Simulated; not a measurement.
# S7KAs2In, r2SCAN: a self-consistent calculation at fixed positions

Program: an electronic-structure code (development build), plane waves with its own PAW datasets. The cell is a known structure type with other elements put in, then strained and with its atoms displaced. It was generated, and needn't be a real material.

## Input

Lengths are in Å, energies in eV and positions fractional. Keys for the starting density, mixing and convergence are left out.

```yaml
crystal:
  lattice:
    - [4.324099, 4.97641, 0.091231]
    - [4.327387, -4.979296, 0.06565]
    - [0.854734, -0.016333, -6.184246]
  atoms:
    - { symbol: S, position: [0.714141, 0.587807, 0.302692] }
    - { symbol: S, position: [0.363454, 0.293819, 0.690591] }
    - { symbol: S, position: [0.916342, 0.507578, 0.835242] }
    - { symbol: S, position: [0.505544, 0.104828, 0.20294] }
    - { symbol: K, position: [0.895858, 0.063442, 0.546235] }
    - { symbol: As, position: [0.956589, 0.631829, 0.095131] }
    - { symbol: As, position: [0.350183, 0.036707, 0.934178] }
    - { symbol: In, position: [0.502665, 0.482439, 0.016672] }
    - { symbol: S, position: [0.995244, 0.911681, 0.011866] }
    - { symbol: S, position: [0.157462, 0.534088, 0.230224] }
    - { symbol: S, position: [0.513458, 0.83804, 0.742673] }
kpoints:
  mp_grid: { grid: [3, 3, 3], shift: [0.5, 0.5, 0.5] }
magnetization:
  spin_polarized: false
scf:
  occupations: { method: gaussian, width: 0.0389 }
  lower_state_search: "off"
hamiltonian:
  pseudopotentials: { kind: paw }
  xc: r2scan
basis:
  ecutwfc: 500
```

## Result

- Free energy: -23222.6673 eV per cell, -2111.1516 eV per atom (its zero depends on the PAW datasets)
- Energy extrapolated to zero smearing: -23222.6673 eV per cell
- Valence electrons: 94
- k-points at the start of the run: 14
- Spin: not polarised

Electrons near each atom are the smooth valence density's integral over a sphere (radii in Å: S 1.32, K 1.40, As 1.40, In 1.40). The spheres may overlap, only waves up to 11 Å⁻¹ are summed, and the values aren't ionic charges.

| Atom | Electrons |
|---|---|
| S 1 | 5.72 |
| S 2 | 5.34 |
| S 3 | 5.79 |
| S 4 | 5.42 |
| K 5 | 7.82 |
| As 6 | 16.64 |
| As 7 | 14.61 |
| In 8 | 11.38 |
| S 9 | 5.91 |
| S 10 | 6.12 |
| S 11 | 5.35 |

Long-wave Fourier components of the smooth valence density, as its integral over the cell times exp(-iG·r), in electrons:

| h k l | d, Å | Re | Im |
|---|---|---|---|
| 1 0 0 | 6.504 | -2.43 | -2.20 |
| 0 1 0 | 6.504 | -4.96 | 5.65 |
| 0 0 1 | 6.199 | 32.9 | -1.92 |
| 1 -1 0 | 4.978 | 1.22 | -23.2 |
| 0 1 1 | 4.713 | -0.83 | 22.4 |
| 1 0 1 | 4.695 | 0.92 | -17.7 |
| 1 0 -1 | 4.305 | -10.7 | -0.91 |
| 1 1 0 | 4.296 | -14.3 | 4.05 |
| 0 1 -1 | 4.292 | -15.4 | -5.15 |
| 1 -1 -1 | 3.891 | 1.52 | -28.7 |
| 1 -1 1 | 3.872 | -9.23 | -23.4 |
| 1 1 1 | 3.745 | -1.17 | 0.74 |
| 1 1 -1 | 3.349 | -19.3 | -0.98 |
| 2 0 0 | 3.252 | 21.1 | 21.2 |

This state isn't known to be the ground state.
